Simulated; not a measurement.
# Na2I4, r2SCAN: a self-consistent calculation at fixed positions

Program: an electronic-structure code (development build), plane waves with its own PAW datasets. The cell is a known structure type with other elements put in, at an estimated volume. It was generated, and needn't be a real material.

## Input

Lengths are in Å, energies in eV and positions fractional. Keys for the starting density, mixing and convergence are left out.

```yaml
crystal:
  lattice:
    - [4.17411, 0.0, 0.0]
    - [-2.087055, 3.614887, 0.0]
    - [0.0, 0.0, 13.457567]
  atoms:
    - { symbol: Na, position: [0.33333, 0.66667, 0.0] }
    - { symbol: Na, position: [0.66666, 0.33333, 0.5] }
    - { symbol: I, position: [0.33333, 0.66667, 0.375] }
    - { symbol: I, position: [0.66666, 0.33333, 0.875] }
    - { symbol: I, position: [0.0, 0.0, 0.625] }
    - { symbol: I, position: [0.0, 0.0, 0.125] }
kpoints:
  mp_grid: { grid: [5, 5, 2], shift: [0.0, 0.0, 0.5] }
magnetization:
  spin_polarized: false
scf:
  occupations: { method: gaussian, width: 0.0217 }
  lower_state_search: "off"
hamiltonian:
  pseudopotentials: { kind: paw }
  xc: r2scan
basis:
  ecutwfc: 500
```

## Result

- Free energy: -33092.9276 eV per cell, -5515.4879 eV per atom (its zero depends on the PAW datasets)
- Energy extrapolated to zero smearing: -33092.9250 eV per cell
- Valence electrons: 86
- k-points at the start of the run: 5
- Spin: not polarised

Electrons near each atom are the smooth valence density's integral over a sphere (radii in Å: Na 1.40, I 1.40). The spheres may overlap, only waves up to 11 Å⁻¹ are summed, and the values aren't ionic charges.

| Atom | Electrons |
|---|---|
| Na 1 | 8.40 |
| Na 2 | 8.40 |
| I 3 | 15.04 |
| I 4 | 15.04 |
| I 5 | 15.04 |
| I 6 | 15.04 |

Long-wave Fourier components of the smooth valence density, as its integral over the cell times exp(-iG·r), in electrons:

| h k l | d, Å | Re | Im |
|---|---|---|---|
| 0 0 2 | 6.729 | 16.4 | 0.00 |
| 0 1 0 | 3.615 | 4.54 | 0.00 |
| 1 0 0 | 3.615 | 4.54 | 0.00 |
| 1 -1 0 | 3.615 | 4.54 | 0.00 |
| 0 1 1 | 3.491 | 13.9 | -1.78 |
| 0 1 -1 | 3.491 | -13.9 | -1.78 |
| 1 0 1 | 3.491 | -13.9 | 1.78 |
| 1 0 -1 | 3.491 | 13.9 | 1.78 |
| 1 -1 1 | 3.491 | 13.9 | -1.78 |
| 1 -1 -1 | 3.491 | -13.9 | -1.78 |
| 0 0 4 | 3.364 | -30.4 | 0.00 |
| 0 1 2 | 3.184 | -6.77 | -31.8 |
| 0 1 -2 | 3.184 | -6.77 | 31.8 |
| 1 0 2 | 3.184 | -6.77 | -31.8 |

This state isn't known to be the ground state.
